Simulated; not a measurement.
# Hg4Si2O10, PBEsol: a self-consistent calculation at fixed positions

Program: an electronic-structure code (development build), plane waves with its own PAW datasets. The cell is a known structure type with other elements put in, at an estimated volume. It was generated, and needn't be a real material.

## Input

Lengths are in Å, energies in eV and positions fractional. Keys for the starting density, mixing and convergence are left out.

```yaml
crystal:
  lattice:
    - [0.0, 0.0, 5.546477]
    - [4.514555, -5.851887, 2.773238]
    - [4.514555, 5.851887, -2.773238]
  atoms:
    - { symbol: Hg, position: [0.88, 0.36644, 0.04784] }
    - { symbol: Hg, position: [0.1986, 0.63356, 0.95216] }
    - { symbol: Hg, position: [0.88, 0.95216, 0.63356] }
    - { symbol: Hg, position: [0.1986, 0.04784, 0.36644] }
    - { symbol: Si, position: [0.3859, 0.145, 0.855] }
    - { symbol: Si, position: [0.6759, 0.855, 0.145] }
    - { symbol: O, position: [0.1972, 0.3681, 0.9553] }
    - { symbol: O, position: [0.61, 0.6319, 0.0447] }
    - { symbol: O, position: [0.1972, 0.0447, 0.6319] }
    - { symbol: O, position: [0.61, 0.9553, 0.3681] }
    - { symbol: O, position: [0.6832, 0.163, 0.837] }
    - { symbol: O, position: [0.0092, 0.837, 0.163] }
    - { symbol: O, position: [0.0, 0.3141, 0.3141] }
    - { symbol: O, position: [0.0, 0.6859, 0.6859] }
    - { symbol: O, position: [0.44, 0.0, 0.0] }
    - { symbol: O, position: [0.528, 0.5, 0.5] }
kpoints:
  mp_grid: { grid: [4, 3, 3], shift: [0.0, 0.0, 0.0] }
magnetization:
  spin_polarized: false
scf:
  occupations: { method: methfessel_paxton, width: 0.0202 }
  lower_state_search: "off"
hamiltonian:
  pseudopotentials: { kind: paw }
  xc: pbesol
basis:
  ecutwfc: 420
```

## Result

- Free energy: -61506.2521 eV per cell, -3844.1408 eV per atom (its zero depends on the PAW datasets)
- Energy extrapolated to zero smearing: -61506.2518 eV per cell
- Valence electrons: 148
- k-points at the start of the run: 14
- Spin: not polarised

Electrons near each atom are the smooth valence density's integral over a sphere (radii in Å: Hg 1.40, Si 1.40, O 0.95). The spheres may overlap, only waves up to 11 Å⁻¹ are summed, and the values aren't ionic charges.

| Atom | Electrons |
|---|---|
| Hg 1 | 18.71 |
| Hg 2 | 18.71 |
| Hg 3 | 18.71 |
| Hg 4 | 18.71 |
| Si 5 | 5.10 |
| Si 6 | 5.10 |
| O 7 | 5.69 |
| O 8 | 5.69 |
| O 9 | 5.69 |
| O 10 | 5.69 |
| O 11 | 5.68 |
| O 12 | 5.68 |
| O 13 | 5.38 |
| O 14 | 5.38 |
| O 15 | 5.75 |
| O 16 | 5.07 |

Long-wave Fourier components of the smooth valence density, as its integral over the cell times exp(-iG·r), in electrons:

| h k l | d, Å | Re | Im |
|---|---|---|---|
| 0 0 1 | 7.149 | 18.7 | 0.00 |
| 0 1 0 | 7.149 | 18.7 | 0.00 |
| 0 1 -1 | 5.852 | -31.9 | 0.00 |
| 1 1 -1 | 5.012 | 30.6 | -7.92 |
| 1 0 0 | 5.012 | 30.6 | -7.92 |
| 1 0 -1 | 4.726 | 5.37 | -3.93 |
| 1 1 0 | 4.726 | 5.37 | -3.93 |
| 0 1 1 | 4.515 | -45.9 | 0.00 |
| 1 1 -2 | 3.677 | -4.46 | 0.09 |
| 1 0 1 | 3.677 | -4.46 | 0.09 |
| 1 2 -1 | 3.677 | -4.46 | 0.09 |
| 1 -1 0 | 3.677 | -4.46 | 0.09 |
| 0 1 -2 | 3.581 | -38.2 | 0.00 |
| 0 2 -1 | 3.581 | -38.2 | 0.00 |

This state isn't known to be the ground state.
